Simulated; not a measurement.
# N8Si6, r2SCAN: a self-consistent calculation at fixed positions

Program: an electronic-structure code (development build), plane waves with its own PAW datasets. The cell is a known structure type with other elements put in, at an estimated volume. It was generated, and needn't be a real material.

## Input

Lengths are in Å, energies in eV and positions fractional. Keys for the starting density, mixing and convergence are left out.

```yaml
crystal:
  lattice:
    - [-3.396757, 3.396757, 3.396757]
    - [3.396757, -3.396757, 3.396757]
    - [3.396757, 3.396757, -3.396757]
  atoms:
    - { symbol: "N", position: [0.5552, 0.5552, 0.5552] }
    - { symbol: "N", position: [0.4448, 0.5, 0.0] }
    - { symbol: "N", position: [0.5, 0.0, 0.9448] }
    - { symbol: "N", position: [0.0, 0.4448, 0.5] }
    - { symbol: "N", position: [0.9448, 0.5, 0.0] }
    - { symbol: "N", position: [0.0552, 0.0552, 0.0552] }
    - { symbol: "N", position: [0.0, 0.9448, 0.5] }
    - { symbol: "N", position: [0.5, 0.0, 0.4448] }
    - { symbol: Si, position: [0.25, 0.125, 0.875] }
    - { symbol: Si, position: [0.875, 0.25, 0.125] }
    - { symbol: Si, position: [0.75, 0.375, 0.625] }
    - { symbol: Si, position: [0.625, 0.75, 0.375] }
    - { symbol: Si, position: [0.125, 0.875, 0.25] }
    - { symbol: Si, position: [0.375, 0.625, 0.75] }
kpoints:
  mp_grid: { grid: [4, 4, 4], shift: [0.5, 0.5, 0.5] }
magnetization:
  spin_polarized: false
scf:
  occupations: { method: fermi_dirac }
  lower_state_search: "off"
hamiltonian:
  pseudopotentials: { kind: paw }
  xc: r2scan
basis:
  ecutwfc: 500
```

## Result

- Free energy: -6926.6038 eV per cell, -494.7574 eV per atom (its zero depends on the PAW datasets)
- Energy extrapolated to zero smearing: -6926.6038 eV per cell
- Valence electrons: 64
- k-points at the start of the run: 6
- Spin: not polarised

Electrons near each atom are the smooth valence density's integral over a sphere (radii in Å: N 1.02, Si 1.40). The spheres may overlap, only waves up to 11 Å⁻¹ are summed, and the values aren't ionic charges.

| Atom | Electrons |
|---|---|
| N 1 | 5.13 |
| N 2 | 5.13 |
| N 3 | 5.13 |
| N 4 | 5.13 |
| N 5 | 5.13 |
| N 6 | 5.13 |
| N 7 | 5.13 |
| N 8 | 5.13 |
| Si 9 | 4.55 |
| Si 10 | 4.55 |
| Si 11 | 4.55 |
| Si 12 | 4.55 |
| Si 13 | 4.55 |
| Si 14 | 4.55 |

Long-wave Fourier components of the smooth valence density, as its integral over the cell times exp(-iG·r), in electrons:

| h k l | d, Å | Re | Im |
|---|---|---|---|
| 0 1 1 | 2.773 | -0.36 | -6.23 |
| 0 1 -2 | 2.773 | -0.36 | -6.23 |
| 0 2 -1 | 2.773 | 0.36 | -6.23 |
| 1 0 1 | 2.773 | -0.36 | -6.23 |
| 1 0 -2 | 2.773 | 0.36 | 6.23 |
| 1 1 0 | 2.773 | -0.36 | -6.23 |
| 1 1 -2 | 2.773 | 0.36 | 6.23 |
| 1 -2 0 | 2.773 | -0.36 | -6.23 |
| 1 -2 1 | 2.773 | 0.36 | 6.23 |
| 2 0 -1 | 2.773 | -0.36 | 6.23 |
| 2 -1 0 | 2.773 | 0.36 | -6.23 |
| 2 -1 -1 | 2.773 | 0.36 | -6.23 |
| 0 0 2 | 2.402 | 19.3 | 0.00 |
| 0 2 0 | 2.402 | 19.3 | 0.00 |

This state isn't known to be the ground state.
